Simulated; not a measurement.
# TlS2Cr, PBE: a self-consistent calculation at fixed positions

Program: an electronic-structure code (development build), plane waves with its own PAW datasets. The cell is strained, with displaced atoms. It was generated, and needn't be a real material.

## Input

Lengths are in Å, energies in eV and positions fractional. Keys for the starting density, mixing and convergence are left out.

```yaml
crystal:
  lattice:
    - [3.549029, 0.013105, -0.039505]
    - [-1.763165, 3.065971, 0.091812]
    - [-1.852317, 1.189458, 7.285404]
  atoms:
    - { symbol: Tl, position: [0.075956, 0.719255, 0.506243] }
    - { symbol: S, position: [0.380647, 0.606491, 0.168593] }
    - { symbol: Cr, position: [0.961874, 0.984219, 0.986778] }
    - { symbol: S, position: [0.639355, 0.425445, 0.813612] }
kpoints:
  mp_grid: { grid: [6, 6, 3], shift: [0.5, 0.0, 0.0] }
magnetization:
  spin_polarized: false
scf:
  occupations: { method: fermi_dirac }
  lower_state_search: "off"
hamiltonian:
  pseudopotentials: { kind: paw }
  xc: pbe
basis:
  ecutwfc: 420
```

## Result

- Free energy: -16627.0911 eV per cell, -4156.7728 eV per atom (its zero depends on the PAW datasets)
- Energy extrapolated to zero smearing: -16626.9954 eV per cell
- Valence electrons: 39
- k-points at the start of the run: 54
- Spin: not polarised

Electrons near each atom are the smooth valence density's integral over a sphere (radii in Å: Tl 1.40, S 1.32, Cr 1.40). The spheres may overlap, only waves up to 11 Å⁻¹ are summed, and the values aren't ionic charges.

| Atom | Electrons |
|---|---|
| Tl 1 | 11.22 |
| S 2 | 5.34 |
| Cr 3 | 13.47 |
| S 4 | 5.44 |

Long-wave Fourier components of the smooth valence density, as its integral over the cell times exp(-iG·r), in electrons:

| h k l | d, Å | Re | Im |
|---|---|---|---|
| 0 0 1 | 7.234 | 6.03 | 1.76 |
| 0 0 2 | 3.617 | 14.2 | 0.61 |
| 1 0 0 | 3.054 | 11.7 | -0.73 |
| 1 -1 -1 | 3.050 | 9.27 | 6.30 |
| 0 1 0 | 3.020 | 3.56 | 8.24 |
| 0 1 1 | 2.991 | 10.8 | -5.15 |
| 1 0 -1 | 2.963 | 4.81 | 4.17 |
| 1 -1 0 | 2.914 | 5.85 | -3.93 |
| 1 -1 -2 | 2.717 | 1.42 | -5.04 |
| 1 0 1 | 2.685 | -1.13 | 5.84 |
| 0 1 -1 | 2.619 | 6.47 | -5.04 |
| 0 1 2 | 2.564 | 10.9 | 7.95 |
| 1 0 -2 | 2.509 | 16.8 | -2.18 |
| 1 -1 1 | 2.452 | 14.5 | 6.18 |

This state isn't known to be the ground state.
